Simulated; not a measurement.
# I6SnCs2, r2SCAN: a self-consistent calculation at fixed positions

Program: an electronic-structure code (development build), plane waves with its own PAW datasets. The cell is a crystal's, with a point defect. It was generated, and needn't be a real material.

## Input

Lengths are in Å, energies in eV and positions fractional. Keys for the starting density, mixing and convergence are left out.

```yaml
crystal:
  lattice:
    - [0.233553, 5.881482, 5.909487]
    - [6.076883, 0.09888, 6.044161]
    - [5.843938, 5.783211, 0.331824]
  atoms:
    - { symbol: I, position: [0.785858, 0.247185, 0.23508] }
    - { symbol: Sn, position: [0.242958, 0.78053, 0.248802] }
    - { symbol: I, position: [0.258487, 0.751334, 0.776199] }
    - { symbol: I, position: [0.753459, 0.258344, 0.748367] }
    - { symbol: I, position: [0.245925, 0.234773, 0.780959] }
    - { symbol: I, position: [0.775763, 0.735379, 0.22663] }
    - { symbol: Cs, position: [0.252943, 0.246772, 0.240844] }
    - { symbol: Cs, position: [0.738669, 0.74953, 0.778868] }
    - { symbol: I, position: [0.015755, 0.97785, 0.003436] }
kpoints:
  mp_grid: { grid: [3, 3, 3], shift: [0.0, 0.5, 0.0] }
magnetization:
  spin_polarized: false
scf:
  occupations: { method: fermi_dirac }
  lower_state_search: "off"
hamiltonian:
  pseudopotentials: { kind: paw }
  xc: r2scan
basis:
  ecutwfc: 500
```

## Result

- Free energy: -62581.2882 eV per cell, -6953.4765 eV per atom (its zero depends on the PAW datasets)
- Energy extrapolated to zero smearing: -62581.1991 eV per cell
- Valence electrons: 134
- k-points at the start of the run: 14
- Spin: not polarised

Electrons near each atom are the smooth valence density's integral over a sphere (radii in Å: I 1.40, Sn 1.40, Cs 1.40). The spheres may overlap, only waves up to 11 Å⁻¹ are summed, and the values aren't ionic charges.

| Atom | Electrons |
|---|---|
| I 1 | 15.08 |
| Sn 2 | 12.08 |
| I 3 | 15.13 |
| I 4 | 15.14 |
| I 5 | 15.09 |
| I 6 | 15.10 |
| Cs 7 | 6.68 |
| Cs 8 | 6.68 |
| I 9 | 15.13 |

Long-wave Fourier components of the smooth valence density, as its integral over the cell times exp(-iG·r), in electrons:

| h k l | d, Å | Re | Im |
|---|---|---|---|
| 1 1 1 | 6.964 | 12.5 | 3.05 |
| 0 1 0 | 6.807 | 16.9 | -1.24 |
| 1 0 0 | 6.604 | 20.4 | 1.09 |
| 0 0 1 | 6.454 | 25.2 | 2.29 |
| 0 1 1 | 5.830 | 27.6 | 2.45 |
| 1 1 0 | 5.795 | 27.5 | -7.35 |
| 1 0 1 | 5.780 | 32.6 | -9.44 |
| 1 2 1 | 4.285 | -5.89 | -1.24 |
| 2 1 1 | 4.164 | -2.03 | -4.94 |
| 1 -1 0 | 4.109 | -1.06 | -6.02 |
| 1 1 2 | 4.101 | -0.82 | 5.68 |
| 0 1 -1 | 4.024 | -0.74 | 3.57 |
| 1 0 -1 | 3.955 | -4.48 | 3.40 |
| 2 2 1 | 3.608 | 9.92 | 3.28 |

This state isn't known to be the ground state.
